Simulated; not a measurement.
# Zn2Al4O8, a composed functional: a self-consistent calculation at fixed positions

Program: an electronic-structure code (development build), plane waves with its own PAW datasets. The cell matches entry 9006269 of the Crystallography Open Database, at 1.032 times its volume per atom.

## Input

Lengths are in Å, energies in eV and positions fractional. Keys for the starting density, mixing and convergence are left out.

```yaml
crystal:
  lattice:
    - [0.0, 4.091182, 4.091182]
    - [4.091182, 0.0, 4.091182]
    - [4.091182, 4.091182, 0.0]
  atoms:
    - { symbol: Zn, position: [0.125, 0.125, 0.125] }
    - { symbol: Zn, position: [0.875, 0.875, 0.875] }
    - { symbol: Al, position: [0.5, 0.5, 0.5] }
    - { symbol: Al, position: [0.0, 0.5, 0.5] }
    - { symbol: Al, position: [0.5, 0.5, 0.0] }
    - { symbol: Al, position: [0.5, 0.0, 0.5] }
    - { symbol: O, position: [0.2639, 0.2639, 0.2639] }
    - { symbol: O, position: [0.2917, 0.7361, 0.7361] }
    - { symbol: O, position: [0.2639, 0.2639, 0.7083] }
    - { symbol: O, position: [0.7361, 0.2917, 0.7361] }
    - { symbol: O, position: [0.7083, 0.2639, 0.2639] }
    - { symbol: O, position: [0.7361, 0.7361, 0.7361] }
    - { symbol: O, position: [0.2639, 0.7083, 0.2639] }
    - { symbol: O, position: [0.7361, 0.7361, 0.2917] }
kpoints:
  mp_grid: { grid: [4, 4, 4], shift: [0.0, 0.0, 0.0] }
magnetization:
  spin_polarized: false
scf:
  occupations: { method: fermi_dirac, width: 0.0116 }
  lower_state_search: "off"
hamiltonian:
  pseudopotentials: { kind: paw }
  xc: { exchange: { slater: 0.3, rpw86: 0.7 }, correlation: pbe }
basis:
  ecutwfc: 420
```

## Result

- Free energy: -13291.2088 eV per cell, -949.3721 eV per atom (its zero depends on the PAW datasets)
- Energy extrapolated to zero smearing: -13291.2088 eV per cell
- Valence electrons: 84
- k-points at the start of the run: 8
- Spin: not polarised

Electrons near each atom are the smooth valence density's integral over a sphere (radii in Å: Zn 1.40, Al 1.40, O 0.95). The spheres may overlap, only waves up to 11 Å⁻¹ are summed, and the values aren't ionic charges.

| Atom | Electrons |
|---|---|
| Zn 1 | 11.83 |
| Zn 2 | 11.83 |
| Al 3 | 3.60 |
| Al 4 | 3.60 |
| Al 5 | 3.60 |
| Al 6 | 3.60 |
| O 7 | 5.82 |
| O 8 | 5.82 |
| O 9 | 5.82 |
| O 10 | 5.82 |
| O 11 | 5.82 |
| O 12 | 5.82 |
| O 13 | 5.82 |
| O 14 | 5.82 |

Long-wave Fourier components of the smooth valence density, as its integral over the cell times exp(-iG·r), in electrons:

| h k l | d, Å | Re | Im |
|---|---|---|---|
| 0 0 1 | 4.724 | 5.73 | 0.00 |
| 0 1 0 | 4.724 | 5.73 | 0.00 |
| 1 0 0 | 4.724 | 5.73 | 0.00 |
| 1 1 1 | 4.724 | -5.73 | 0.00 |
| 0 1 -1 | 2.893 | 17.6 | 0.00 |
| 1 0 -1 | 2.893 | 17.6 | 0.00 |
| 1 1 2 | 2.893 | -17.6 | 0.00 |
| 1 2 1 | 2.893 | -17.6 | 0.00 |
| 1 -1 0 | 2.893 | 17.6 | 0.00 |
| 2 1 1 | 2.893 | -17.6 | 0.00 |
| 0 1 2 | 2.467 | -9.45 | 0.00 |
| 0 2 1 | 2.467 | -9.45 | 0.00 |
| 1 0 2 | 2.467 | -9.45 | 0.00 |
| 1 1 -1 | 2.467 | 9.45 | 0.00 |

This state isn't known to be the ground state.
